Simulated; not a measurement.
# F6SnAg, a composed functional: a self-consistent calculation at fixed positions

Program: an electronic-structure code (development build), plane waves with its own PAW datasets. The cell is a known structure type with other elements put in, then strained and with its atoms displaced. It was generated, and needn't be a real material.

## Input

Lengths are in Å, energies in eV and positions fractional. Keys for the starting density, mixing and convergence are left out.

```yaml
crystal:
  lattice:
    - [3.104955, 1.602683, 4.43183]
    - [-2.36259, 4.793556, 0.043989]
    - [-2.625029, 1.608606, 4.463795]
  atoms:
    - { symbol: F, position: [0.7876, 0.218596, 0.12577] }
    - { symbol: F, position: [0.234566, 0.762159, 0.886377] }
    - { symbol: F, position: [0.674143, 0.565394, 0.571439] }
    - { symbol: F, position: [0.210126, 0.368789, 0.469584] }
    - { symbol: Sn, position: [0.419103, 0.448575, 0.084749] }
    - { symbol: Ag, position: [0.018874, 0.003812, 0.988328] }
    - { symbol: F, position: [0.300634, 0.160511, 0.101778] }
    - { symbol: F, position: [0.738578, 0.795222, 0.917181] }
kpoints:
  mp_grid: { grid: [4, 4, 5], shift: [0.5, 0.0, 0.0] }
magnetization:
  spin_polarized: false
scf:
  occupations: { method: fermi_dirac }
  lower_state_search: "off"
hamiltonian:
  pseudopotentials: { kind: paw }
  xc:
    exchange: { pbe: { weight: 1.0, kappa: 0.62, mu: 0.1309 } }
    correlation: lyp
basis:
  ecutwfc: 420
```

## Result

- Free energy: -18251.4330 eV per cell, -2281.4291 eV per atom (its zero depends on the PAW datasets)
- Energy extrapolated to zero smearing: -18251.3801 eV per cell
- Valence electrons: 75
- k-points at the start of the run: 40
- Spin: not polarised

Electrons near each atom are the smooth valence density's integral over a sphere (radii in Å: F 0.96, Sn 1.40, Ag 1.40). The spheres may overlap, only waves up to 11 Å⁻¹ are summed, and the values aren't ionic charges.

| Atom | Electrons |
|---|---|
| F 1 | 6.70 |
| F 2 | 6.76 |
| F 3 | 6.61 |
| F 4 | 6.91 |
| Sn 5 | 14.10 |
| Ag 6 | 18.45 |
| F 7 | 6.95 |
| F 8 | 6.64 |

Long-wave Fourier components of the smooth valence density, as its integral over the cell times exp(-iG·r), in electrons:

| h k l | d, Å | Re | Im |
|---|---|---|---|
| 1 0 0 | 4.814 | 4.64 | -7.09 |
| 0 1 0 | 4.496 | 2.36 | -4.79 |
| 1 0 1 | 4.439 | 3.85 | -0.59 |
| 0 1 1 | 4.418 | 3.56 | 3.03 |
| 0 0 1 | 4.041 | 30.6 | -3.20 |
| 1 1 1 | 3.905 | 28.8 | 5.71 |
| 1 -1 0 | 3.842 | 29.7 | 0.56 |
| 1 1 0 | 2.918 | 13.2 | 0.95 |
| 1 -1 -1 | 2.850 | 9.68 | -0.83 |
| 2 0 1 | 2.811 | 16.7 | 10.2 |
| 1 -1 1 | 2.723 | 13.1 | -3.31 |
| 1 1 2 | 2.710 | 4.12 | -3.95 |
| 0 2 1 | 2.671 | -0.03 | -1.86 |
| 1 0 -1 | 2.516 | 9.11 | -6.16 |

This state isn't known to be the ground state.
